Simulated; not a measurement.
# Sr3Lu4H6Ge2, a composed functional: a self-consistent calculation at fixed positions

Program: an electronic-structure code (development build), plane waves with its own PAW datasets. The cell is a known structure type with other elements put in, at an estimated volume. It was generated, and needn't be a real material.

## Input

Lengths are in Å, energies in eV and positions fractional. Keys for the starting density, mixing and convergence are left out.

```yaml
crystal:
  lattice:
    - [3.286043, 5.363167, 0.0]
    - [3.286043, -5.363167, 0.0]
    - [0.150831, 0.0, -6.755799]
  atoms:
    - { symbol: Sr, position: [0.0, 0.0, 0.0] }
    - { symbol: Lu, position: [0.542, 0.183, 0.8853] }
    - { symbol: Lu, position: [0.817, 0.458, 0.1147] }
    - { symbol: Lu, position: [0.458, 0.817, 0.1147] }
    - { symbol: Lu, position: [0.183, 0.542, 0.8853] }
    - { symbol: Sr, position: [0.1898, 0.8102, 0.5] }
    - { symbol: Sr, position: [0.8102, 0.1898, 0.5] }
    - { symbol: H, position: [0.5499, 0.8609, 0.8007] }
    - { symbol: H, position: [0.1391, 0.4501, 0.1993] }
    - { symbol: H, position: [0.4501, 0.1391, 0.1993] }
    - { symbol: H, position: [0.8609, 0.5499, 0.8007] }
    - { symbol: H, position: [0.3009, 0.3009, 0.6303] }
    - { symbol: H, position: [0.6991, 0.6991, 0.3697] }
    - { symbol: Ge, position: [0.6122, 0.6122, 0.6787] }
    - { symbol: Ge, position: [0.3878, 0.3878, 0.3213] }
kpoints:
  mp_grid: { grid: [3, 3, 3], shift: [0.0, 0.0, 0.5] }
magnetization:
  spin_polarized: false
scf:
  occupations: { method: fermi_dirac, width: 0.0835 }
  lower_state_search: "off"
hamiltonian:
  pseudopotentials: { kind: paw }
  xc: { exchange: rpw86, correlation: lyp }
basis:
  ecutwfc: 420
```

## Result

- Free energy: -78647.4460 eV per cell, -5243.1631 eV per atom (its zero depends on the PAW datasets)
- Energy extrapolated to zero smearing: -78647.3305 eV per cell
- Valence electrons: 164
- k-points at the start of the run: 10
- Spin: not polarised

Electrons near each atom are the smooth valence density's integral over a sphere (radii in Å: Sr 1.40, Lu 1.40, H 0.66, Ge 1.40). The spheres may overlap, only waves up to 11 Å⁻¹ are summed, and the values aren't ionic charges.

| Atom | Electrons |
|---|---|
| Sr 1 | 8.21 |
| Lu 2 | 23.44 |
| Lu 3 | 23.44 |
| Lu 4 | 23.44 |
| Lu 5 | 23.44 |
| Sr 6 | 8.17 |
| Sr 7 | 8.17 |
| H 8 | 0.70 |
| H 9 | 0.70 |
| H 10 | 0.70 |
| H 11 | 0.70 |
| H 12 | 0.60 |
| H 13 | 0.60 |
| Ge 14 | 12.97 |
| Ge 15 | 12.97 |

Long-wave Fourier components of the smooth valence density, as its integral over the cell times exp(-iG·r), in electrons:

| h k l | d, Å | Re | Im |
|---|---|---|---|
| 0 0 1 | 6.756 | 49.4 | 0.00 |
| 0 1 0 | 5.603 | -31.2 | 0.00 |
| 1 0 0 | 5.603 | -31.2 | 0.00 |
| 1 -1 0 | 5.363 | -33.6 | 0.00 |
| 0 1 1 | 4.354 | -3.91 | 0.00 |
| 1 0 1 | 4.354 | -3.91 | 0.00 |
| 0 1 -1 | 4.273 | -11.2 | 0.00 |
| 1 0 -1 | 4.273 | -11.2 | 0.00 |
| 1 -1 1 | 4.200 | -34.5 | 0.00 |
| 1 -1 -1 | 4.200 | -34.5 | 0.00 |
| 0 0 2 | 3.378 | 9.83 | 0.00 |
| 1 1 0 | 3.285 | 3.71 | 0.00 |
| 1 -2 0 | 3.141 | 25.6 | 0.00 |
| 2 -1 0 | 3.141 | 25.6 | 0.00 |

This state isn't known to be the ground state.
